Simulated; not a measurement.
# I4Co2, PBE: a self-consistent calculation at fixed positions

Program: an electronic-structure code (development build), plane waves with its own PAW datasets. The cell is a known structure type with other elements put in, then strained and with its atoms displaced. It was generated, and needn't be a real material.

## Input

Lengths are in Å, energies in eV and positions fractional. Keys for the starting density, mixing and convergence are left out.

```yaml
crystal:
  lattice:
    - [-0.103552, -0.12757, 6.081494]
    - [6.219168, -0.038537, -0.103381]
    - [3.12517, 5.744942, -3.212038]
  atoms:
    - { symbol: I, position: [0.134598, 0.11665, 0.23607] }
    - { symbol: I, position: [0.90136, 0.901513, 0.764603] }
    - { symbol: I, position: [0.378559, 0.345529, 0.752969] }
    - { symbol: I, position: [0.610659, 0.668192, 0.241741] }
    - { symbol: Co, position: [0.248951, 0.014131, 0.993919] }
    - { symbol: Co, position: [0.75382, 0.00772, 0.999717] }
kpoints:
  mp_grid: { grid: [4, 4, 3], shift: [0.5, 0.5, 0.0] }
magnetization:
  spin_polarized: false
scf:
  occupations: { method: fermi_dirac }
  lower_state_search: "off"
hamiltonian:
  pseudopotentials: { kind: paw }
  xc: pbe
basis:
  ecutwfc: 420
```

## Result

- Free energy: -40303.2622 eV per cell, -6717.2104 eV per atom (its zero depends on the PAW datasets)
- Energy extrapolated to zero smearing: -40303.1095 eV per cell
- Valence electrons: 102
- k-points at the start of the run: 24
- Spin: not polarised

Electrons near each atom are the smooth valence density's integral over a sphere (radii in Å: I 1.40, Co 1.39). The spheres may overlap, only waves up to 11 Å⁻¹ are summed, and the values aren't ionic charges.

| Atom | Electrons |
|---|---|
| I 1 | 15.14 |
| I 2 | 15.16 |
| I 3 | 15.15 |
| I 4 | 15.13 |
| Co 5 | 16.90 |
| Co 6 | 16.62 |

Long-wave Fourier components of the smooth valence density, as the integral over the cell of the density times exp(-iG·r), in electrons:

| h k l | d, Å | Re | Im |
|---|---|---|---|
| 0 0 1 | 5.696 | 34.5 | 0.62 |
| 0 1 0 | 5.488 | 37.7 | -2.72 |
| 1 0 -1 | 5.457 | 0.93 | -2.64 |
| 0 1 1 | 5.426 | 38.4 | -1.18 |
| 1 0 0 | 5.269 | 0.28 | -3.06 |
| 1 -1 -1 | 4.420 | -2.12 | -0.58 |
| 1 1 0 | 4.272 | -0.43 | -0.67 |
| 1 -1 -2 | 3.529 | -44.5 | 0.16 |
| 1 1 -1 | 3.484 | 43.8 | -4.30 |
| 1 -1 0 | 3.457 | 44.9 | 0.45 |
| 1 1 1 | 3.356 | -42.5 | 3.46 |
| 1 0 -2 | 3.283 | 1.36 | 1.46 |
| 0 1 -1 | 3.260 | 22.1 | -2.02 |
| 0 1 2 | 3.221 | 19.6 | 0.30 |

This state isn't known to be the ground state. Spin polarisation was switched off, and a magnetic state may lie much lower.
